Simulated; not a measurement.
# P4Fe2W4, PBE: a self-consistent calculation at fixed positions

Program: an electronic-structure code (development build), plane waves with its own PAW datasets. The cell is a known structure type with other elements put in, at an estimated volume. It was generated, and needn't be a real material.

## Input

Lengths are in Å, energies in eV and positions fractional. Keys for the starting density, mixing and convergence are left out.

```yaml
crystal:
  lattice:
    - [6.265547, 0.0, 0.0]
    - [0.0, 6.265547, 0.0]
    - [0.0, 0.0, 3.481838]
  atoms:
    - { symbol: P, position: [0.394, 0.894, 0.0] }
    - { symbol: P, position: [0.106, 0.394, 0.0] }
    - { symbol: P, position: [0.606, 0.106, 0.0] }
    - { symbol: P, position: [0.894, 0.606, 0.0] }
    - { symbol: Fe, position: [0.0, 0.0, 0.0] }
    - { symbol: Fe, position: [0.5, 0.5, 0.0] }
    - { symbol: W, position: [0.183, 0.683, 0.5] }
    - { symbol: W, position: [0.317, 0.183, 0.5] }
    - { symbol: W, position: [0.817, 0.317, 0.5] }
    - { symbol: W, position: [0.683, 0.817, 0.5] }
kpoints:
  mp_grid: { grid: [3, 3, 5], shift: [0.0, 0.0, 0.5] }
magnetization:
  spin_polarized: false
scf:
  occupations: { method: fermi_dirac }
  lower_state_search: "off"
hamiltonian:
  pseudopotentials: { kind: paw }
  xc: pbe
basis:
  ecutwfc: 420
```

## Result

- Free energy: -53518.1026 eV per cell, -5351.8103 eV per atom (its zero depends on the PAW datasets)
- Energy extrapolated to zero smearing: -53517.9296 eV per cell
- Valence electrons: 108
- k-points at the start of the run: 9
- Spin: not polarised

Electrons near each atom are the smooth valence density's integral over a sphere (radii in Å: P 1.39, Fe 1.40, W 1.40). The spheres may overlap, only waves up to 11 Å⁻¹ are summed, and the values aren't ionic charges.

| Atom | Electrons |
|---|---|
| P 1 | 5.76 |
| P 2 | 5.76 |
| P 3 | 5.76 |
| P 4 | 5.76 |
| Fe 5 | 15.82 |
| Fe 6 | 15.82 |
| W 7 | 12.53 |
| W 8 | 12.53 |
| W 9 | 12.53 |
| W 10 | 12.53 |

Long-wave Fourier components of the smooth valence density, as its integral over the cell times exp(-iG·r), in electrons:

| h k l | d, Å | Re | Im |
|---|---|---|---|
| 1 1 0 | 4.430 | 12.8 | 0.00 |
| 1 -1 0 | 4.430 | 12.8 | 0.00 |
| 0 0 1 | 3.482 | -0.17 | 0.00 |
| 0 2 0 | 3.133 | 5.04 | 0.00 |
| 2 0 0 | 3.133 | 5.04 | 0.00 |
| 1 2 0 | 2.802 | -14.7 | 0.00 |
| 1 -2 0 | 2.802 | 14.7 | 0.00 |
| 2 1 0 | 2.802 | 14.7 | 0.00 |
| 2 -1 0 | 2.802 | -14.7 | 0.00 |
| 1 1 1 | 2.738 | 22.4 | 0.00 |
| 1 1 -1 | 2.738 | 22.4 | 0.00 |
| 1 -1 1 | 2.738 | 22.4 | 0.00 |
| 1 -1 -1 | 2.738 | 22.4 | 0.00 |
| 0 2 1 | 2.329 | 33.8 | 0.00 |

This state isn't known to be the ground state.
